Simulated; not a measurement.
# Cu3PdSe4, PBE: a self-consistent calculation at fixed positions

Program: an electronic-structure code (development build), plane waves with its own PAW datasets. The cell is a known structure type with other elements put in, then strained and with its atoms displaced. It was generated, and needn't be a real material.

## Input

Lengths are in Å, energies in eV and positions fractional. Keys for the starting density, mixing and convergence are left out.

```yaml
crystal:
  lattice:
    - [5.608174, -0.003096, -0.174243]
    - [-0.003096, 5.444912, -0.054103]
    - [-0.174243, -0.054103, 5.368481]
  atoms:
    - { symbol: Cu, position: [0.990564, 0.493904, 0.505413] }
    - { symbol: Cu, position: [0.496603, 0.98941, 0.495145] }
    - { symbol: Cu, position: [0.496868, 0.506259, 0.990988] }
    - { symbol: Pd, position: [0.488696, 0.490218, 0.503635] }
    - { symbol: Se, position: [0.249445, 0.244953, 0.247169] }
    - { symbol: Se, position: [0.258689, 0.741768, 0.749038] }
    - { symbol: Se, position: [0.7525, 0.741766, 0.266135] }
    - { symbol: Se, position: [0.747199, 0.266379, 0.753074] }
kpoints:
  mp_grid: { grid: [3, 4, 4], shift: [0.0, 0.5, 0.5] }
magnetization:
  spin_polarized: false
scf:
  occupations: { method: fermi_dirac }
  lower_state_search: "off"
hamiltonian:
  pseudopotentials: { kind: paw }
  xc: pbe
basis:
  ecutwfc: 420
```

## Result

- Free energy: -48724.3632 eV per cell, -6090.5454 eV per atom (its zero depends on the PAW datasets)
- Energy extrapolated to zero smearing: -48724.2711 eV per cell
- Valence electrons: 139
- k-points at the start of the run: 24
- Spin: not polarised

Electrons near each atom are the smooth valence density's integral over a sphere (radii in Å: Cu 1.40, Pd 1.40, Se 1.40). The spheres may overlap, only waves up to 11 Å⁻¹ are summed, and the values aren't ionic charges.

| Atom | Electrons |
|---|---|
| Cu 1 | 18.88 |
| Cu 2 | 18.80 |
| Cu 3 | 18.94 |
| Pd 4 | 17.85 |
| Se 5 | 15.23 |
| Se 6 | 15.28 |
| Se 7 | 15.20 |
| Se 8 | 15.25 |

Long-wave Fourier components of the smooth valence density, as its integral over the cell times exp(-iG·r), in electrons:

| h k l | d, Å | Re | Im |
|---|---|---|---|
| 1 0 0 | 5.600 | -33.7 | -0.78 |
| 0 1 0 | 5.444 | -35.2 | 0.27 |
| 0 0 1 | 5.360 | -33.7 | 1.45 |
| 1 0 -1 | 4.001 | -2.23 | 0.22 |
| 1 -1 0 | 3.907 | -2.21 | 0.09 |
| 1 1 0 | 3.899 | -2.40 | -3.46 |
| 0 1 -1 | 3.858 | -2.21 | 3.16 |
| 0 1 1 | 3.782 | -2.43 | -4.67 |
| 1 0 1 | 3.755 | -2.51 | -2.42 |
| 1 1 -1 | 3.245 | 33.6 | -45.6 |
| 1 -1 -1 | 3.203 | 32.4 | 44.3 |
| 1 -1 1 | 3.113 | 30.3 | -42.6 |
| 1 1 1 | 3.069 | 33.4 | 45.8 |
| 2 0 0 | 2.800 | 11.6 | 5.40 |

This state isn't known to be the ground state.
